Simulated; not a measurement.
# O4CaGeLi2Si, PBE: a self-consistent calculation at fixed positions

Program: an electronic-structure code (development build), plane waves with its own PAW datasets. The cell is a crystal's, with a point defect. It was generated, and needn't be a real material.

## Input

Lengths are in Å, energies in eV and positions fractional. Keys for the starting density, mixing and convergence are left out.

```yaml
crystal:
  lattice:
    - [-2.687616, 2.494324, 3.571892]
    - [2.553489, -2.60058, 3.550166]
    - [2.731672, 2.644636, -3.654722]
  atoms:
    - { symbol: O, position: [0.358203, 0.346322, 0.401682] }
    - { symbol: O, position: [0.65185, 0.04192, 0.998045] }
    - { symbol: O, position: [0.954623, 0.958715, 0.604338] }
    - { symbol: O, position: [0.058761, 0.652205, 0.995664] }
    - { symbol: Ca, position: [0.505947, 0.49901, 0.002946] }
    - { symbol: Ge, position: [0.005469, 3.7e-05, 0.006406] }
    - { symbol: Li, position: [0.751107, 0.249593, 0.492015] }
    - { symbol: Li, position: [0.244083, 0.74508, 0.486747] }
    - { symbol: Si, position: [0.973334, 0.987139, 0.371379] }
kpoints:
  mp_grid: { grid: [5, 4, 5], shift: [0.5, 0.5, 0.0] }
magnetization:
  spin_polarized: false
scf:
  occupations: { method: cold, width: 0.1028 }
  lower_state_search: "off"
hamiltonian:
  pseudopotentials: { kind: paw }
  xc: pbe
total_charge: -2
basis:
  ecutwfc: 420
```

## Result

- Free energy: -9396.1387 eV per cell, -1044.0154 eV per atom (its zero depends on the PAW datasets)
- Energy extrapolated to zero smearing: -9396.1397 eV per cell
- Valence electrons: 60
- k-points at the start of the run: 50
- Spin: not polarised

Electrons near each atom are the smooth valence density's integral over a sphere (radii in Å: O 0.95, Ca 1.40, Ge 1.40, Li 1.40, Si 1.40). The spheres may overlap, only waves up to 11 Å⁻¹ are summed, and the values aren't ionic charges.

| Atom | Electrons |
|---|---|
| O 1 | 5.80 |
| O 2 | 5.82 |
| O 3 | 6.18 |
| O 4 | 5.81 |
| Ca 5 | 9.07 |
| Ge 6 | 15.13 |
| Li 7 | 4.28 |
| Li 8 | 4.05 |
| Si 9 | 7.25 |

Long-wave Fourier components of the smooth valence density, as its integral over the cell times exp(-iG·r), in electrons:

| h k l | d, Å | Re | Im |
|---|---|---|---|
| 1 0 -1 | 4.321 | 5.99 | 1.22 |
| 0 1 -1 | 4.226 | 6.12 | 2.51 |
| 0 1 0 | 4.165 | 10.1 | -0.07 |
| 1 0 0 | 4.106 | 9.74 | -0.13 |
| 0 0 1 | 3.712 | 13.7 | -1.83 |
| 1 -1 0 | 3.653 | 16.8 | -0.33 |
| 1 1 -1 | 3.558 | 5.35 | 1.40 |
| 1 -1 -1 | 2.641 | 3.95 | 0.85 |
| 1 1 -2 | 2.634 | 17.8 | 13.2 |
| 1 -1 1 | 2.568 | 3.42 | -0.93 |
| 2 0 -1 | 2.555 | 15.0 | -14.3 |
| 0 2 -1 | 2.543 | 15.9 | -12.6 |
| 1 1 0 | 2.508 | 17.1 | 13.0 |
| 1 0 -2 | 2.277 | 1.55 | 6.24 |

This state isn't known to be the ground state.
